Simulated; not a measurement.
# GdS2Na, a composed functional: a self-consistent calculation at fixed positions

Program: an electronic-structure code (development build), plane waves with its own PAW datasets. The cell is strained, with displaced atoms. It was generated, and needn't be a real material.

## Input

Lengths are in Å, energies in eV and positions fractional. Keys for the starting density, mixing and convergence are left out.

```yaml
crystal:
  lattice:
    - [4.205491, -0.078694, -0.05359]
    - [-2.170896, 3.604002, -0.075348]
    - [-0.043273, -2.571667, 6.796073]
  atoms:
    - { symbol: Gd, position: [0.988516, 0.01666, 0.007904], spin: 7.0 }
    - { symbol: S, position: [0.266664, 0.595882, 0.795343] }
    - { symbol: S, position: [0.790952, 0.533929, 0.219582] }
    - { symbol: Na, position: [0.504737, 0.971344, 0.506429] }
kpoints:
  mp_grid: { grid: [3, 3, 2], shift: [0, 0, 0] }
magnetization:
  spin_polarized: true
scf:
  occupations: { method: cold, width: 0.0449 }
hamiltonian:
  pseudopotentials: { kind: paw }
  xc:
    exchange: hjs_pbesol
    correlation: pbesol
    exx: { coeff: 0.17, omega: 0.227 }
basis:
  ecutwfc: 420
```

## Result

The hybrid ran on the mesh above. Its free energy and density were then corrected to a 5×6×3 mesh, by adding the change that a PBEsol run showed between the two meshes.

- Free energy: -12511.3934 eV per cell, -3127.8483 eV per atom (its zero depends on the PAW datasets)
- Valence electrons: 39
- k-points at the start of the run: 10
- Spin: collinear
- Total spin moment of the cell: about 7.0 μB

Electrons near each atom are the smooth valence density's integral over a sphere (radii in Å: Gd 1.40, S 1.32, Na 1.40). The spheres may overlap, only waves up to 11 Å⁻¹ are summed, and the values aren't ionic charges. The spin moments are the program's own, from other spheres that don't overlap.

| Atom | Electrons | Spin moment, μB |
|---|---|---|
| Gd 1 | 15.62 | 6.95 |
| S 2 | 5.38 | -0.02 |
| S 3 | 5.37 | -0.03 |
| Na 4 | 8.19 | 0.00 |

Long-wave Fourier components of the smooth valence density, as its integral over the cell times exp(-iG·r), in electrons:

| h k l | d, Å | Re | Im |
|---|---|---|---|
| 0 0 1 | 6.718 | 9.85 | -0.56 |
| 1 -1 0 | 3.618 | 2.88 | 3.14 |
| 0 1 -1 | 3.539 | 4.53 | -2.08 |
| 1 0 0 | 3.473 | 5.03 | 0.95 |
| 1 -1 1 | 3.465 | 11.6 | -1.49 |
| 1 0 -1 | 3.412 | 12.1 | 2.33 |
| 0 0 2 | 3.359 | 12.6 | -1.16 |
| 0 1 0 | 3.295 | 12.3 | 2.54 |
| 0 1 -2 | 2.990 | 21.6 | 0.06 |
| 1 -1 -1 | 2.964 | 20.9 | 2.43 |
| 1 0 1 | 2.837 | 21.0 | -1.32 |
| 1 0 -2 | 2.740 | 0.69 | 1.54 |
| 1 -1 2 | 2.727 | 2.45 | 2.45 |
| 0 1 1 | 2.594 | 1.28 | -1.51 |

This state isn't known to be the ground state.
